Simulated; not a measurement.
# Cu8La4, a composed functional: a self-consistent calculation at fixed positions

Program: an electronic-structure code (development build), plane waves with its own PAW datasets. The cell is disordered. It was generated, and needn't be a real material.

## Input

Lengths are in Å, energies in eV and positions fractional. Keys for the starting density, mixing and convergence are left out.

```yaml
crystal:
  lattice:
    - [7.29338, 0.626443, 0.138224]
    - [-1.159978, 5.931162, 0.014695]
    - [-0.620308, 1.062021, 6.34638]
  atoms:
    - { symbol: Cu, position: [0.81362, 0.928767, 0.354107] }
    - { symbol: Cu, position: [0.81581, 0.929416, 0.977535] }
    - { symbol: Cu, position: [0.01819, 0.614727, 0.093617] }
    - { symbol: Cu, position: [0.469458, 0.994763, 0.389692] }
    - { symbol: Cu, position: [0.158772, 0.852593, 0.542446] }
    - { symbol: Cu, position: [0.725354, 0.354847, 0.185607] }
    - { symbol: Cu, position: [0.724034, 0.126583, 0.626438] }
    - { symbol: Cu, position: [0.439665, 0.471542, 0.323689] }
    - { symbol: La, position: [0.160366, 0.172645, 0.116687] }
    - { symbol: La, position: [0.736765, 0.575075, 0.723573] }
    - { symbol: La, position: [0.109217, 0.347808, 0.582966] }
    - { symbol: La, position: [0.406451, 0.811665, 0.929566] }
kpoints:
  mp_grid: { grid: [3, 3, 3], shift: [0.5, 0.5, 0.0] }
magnetization:
  spin_polarized: false
scf:
  occupations: { method: fermi_dirac }
  lower_state_search: "off"
hamiltonian:
  pseudopotentials: { kind: paw }
  xc: { exchange: r2scan, correlation: pbe }
basis:
  ecutwfc: 500
```

## Result

- Free energy: -78097.0036 eV per cell, -6508.0836 eV per atom (its zero depends on the PAW datasets)
- Energy extrapolated to zero smearing: -78096.8676 eV per cell
- Valence electrons: 196
- k-points at the start of the run: 14
- Spin: not polarised

Electrons near each atom are the smooth valence density's integral over a sphere (radii in Å: Cu 1.40, La 1.40). The spheres may overlap, only waves up to 11 Å⁻¹ are summed, and the values aren't ionic charges.

| Atom | Electrons |
|---|---|
| Cu 1 | 18.44 |
| Cu 2 | 18.54 |
| Cu 3 | 18.43 |
| Cu 4 | 18.40 |
| Cu 5 | 18.40 |
| Cu 6 | 18.29 |
| Cu 7 | 18.54 |
| Cu 8 | 18.34 |
| La 9 | 8.28 |
| La 10 | 8.20 |
| La 11 | 8.23 |
| La 12 | 8.19 |

Long-wave Fourier components of the smooth valence density, as its integral over the cell times exp(-iG·r), in electrons:

| h k l | d, Å | Re | Im |
|---|---|---|---|
| 1 0 0 | 7.272 | 5.37 | 32.2 |
| 0 0 1 | 6.350 | -17.5 | -37.3 |
| 0 1 0 | 5.914 | 25.9 | 9.23 |
| 1 0 -1 | 4.892 | 20.0 | 1.89 |
| 1 -1 0 | 4.824 | -14.6 | 0.35 |
| 0 1 1 | 4.768 | -29.2 | 21.6 |
| 1 0 1 | 4.681 | 23.3 | 24.2 |
| 1 1 0 | 4.384 | 15.8 | 35.3 |
| 1 -1 -1 | 4.210 | 17.8 | 7.54 |
| 0 1 -1 | 3.991 | -18.7 | -5.59 |
| 1 1 1 | 3.797 | -4.46 | -2.31 |
| 2 0 0 | 3.636 | -21.1 | 5.99 |
| 1 -1 1 | 3.556 | -1.04 | -7.99 |
| 1 1 -1 | 3.444 | -25.7 | -1.95 |

This state isn't known to be the ground state.
